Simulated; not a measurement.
# InAsCa3, r2SCAN: a self-consistent calculation at fixed positions

Program: an electronic-structure code (development build), plane waves with its own PAW datasets. The cell is a known structure type with other elements put in, at an estimated volume. It was generated, and needn't be a real material.

## Input

Lengths are in Å, energies in eV and positions fractional. Keys for the starting density, mixing and convergence are left out.

```yaml
crystal:
  lattice:
    - [5.093844, 0.0, 0.0]
    - [0.0, 5.093844, 0.0]
    - [0.0, 0.0, 5.093844]
  atoms:
    - { symbol: In, position: [0.5, 0.5, 0.5] }
    - { symbol: As, position: [0.0, 0.0, 0.0] }
    - { symbol: Ca, position: [0.0, 0.5, 0.5] }
    - { symbol: Ca, position: [0.5, 0.0, 0.5] }
    - { symbol: Ca, position: [0.5, 0.5, 0.0] }
kpoints:
  mp_grid: { grid: [4, 4, 4], shift: [0.5, 0.5, 0.5] }
magnetization:
  spin_polarized: false
scf:
  occupations: { method: fermi_dirac, width: 0.0135 }
  lower_state_search: "off"
hamiltonian:
  pseudopotentials: { kind: paw }
  xc: r2scan
basis:
  ecutwfc: 500
```

## Result

- Free energy: -15939.0478 eV per cell, -3187.8096 eV per atom (its zero depends on the PAW datasets)
- Energy extrapolated to zero smearing: -15939.0446 eV per cell
- Valence electrons: 58
- k-points at the start of the run: 4
- Spin: not polarised

Electrons near each atom are the smooth valence density's integral over a sphere (radii in Å: In 1.40, As 1.40, Ca 1.40). The spheres may overlap, only waves up to 11 Å⁻¹ are summed, and the values aren't ionic charges.

| Atom | Electrons |
|---|---|
| In 1 | 12.26 |
| As 2 | 13.82 |
| Ca 3 | 8.68 |
| Ca 4 | 8.68 |
| Ca 5 | 8.68 |

Long-wave Fourier components of the smooth valence density, as its integral over the cell times exp(-iG·r), in electrons:

| h k l | d, Å | Re | Im |
|---|---|---|---|
| 0 0 1 | 5.094 | -5.46 | 0.00 |
| 0 1 0 | 5.094 | -5.46 | 0.00 |
| 1 0 0 | 5.094 | -5.46 | 0.00 |
| 0 1 1 | 3.602 | 13.8 | 0.00 |
| 0 1 -1 | 3.602 | 13.8 | 0.00 |
| 1 0 1 | 3.602 | 13.8 | 0.00 |
| 1 0 -1 | 3.602 | 13.8 | 0.00 |
| 1 1 0 | 3.602 | 13.8 | 0.00 |
| 1 -1 0 | 3.602 | 13.8 | 0.00 |
| 1 1 1 | 2.941 | 19.0 | 0.00 |
| 1 1 -1 | 2.941 | 19.0 | 0.00 |
| 1 -1 1 | 2.941 | 19.0 | 0.00 |
| 1 -1 -1 | 2.941 | 19.0 | 0.00 |
| 0 0 2 | 2.547 | 29.6 | 0.00 |

This state isn't known to be the ground state.
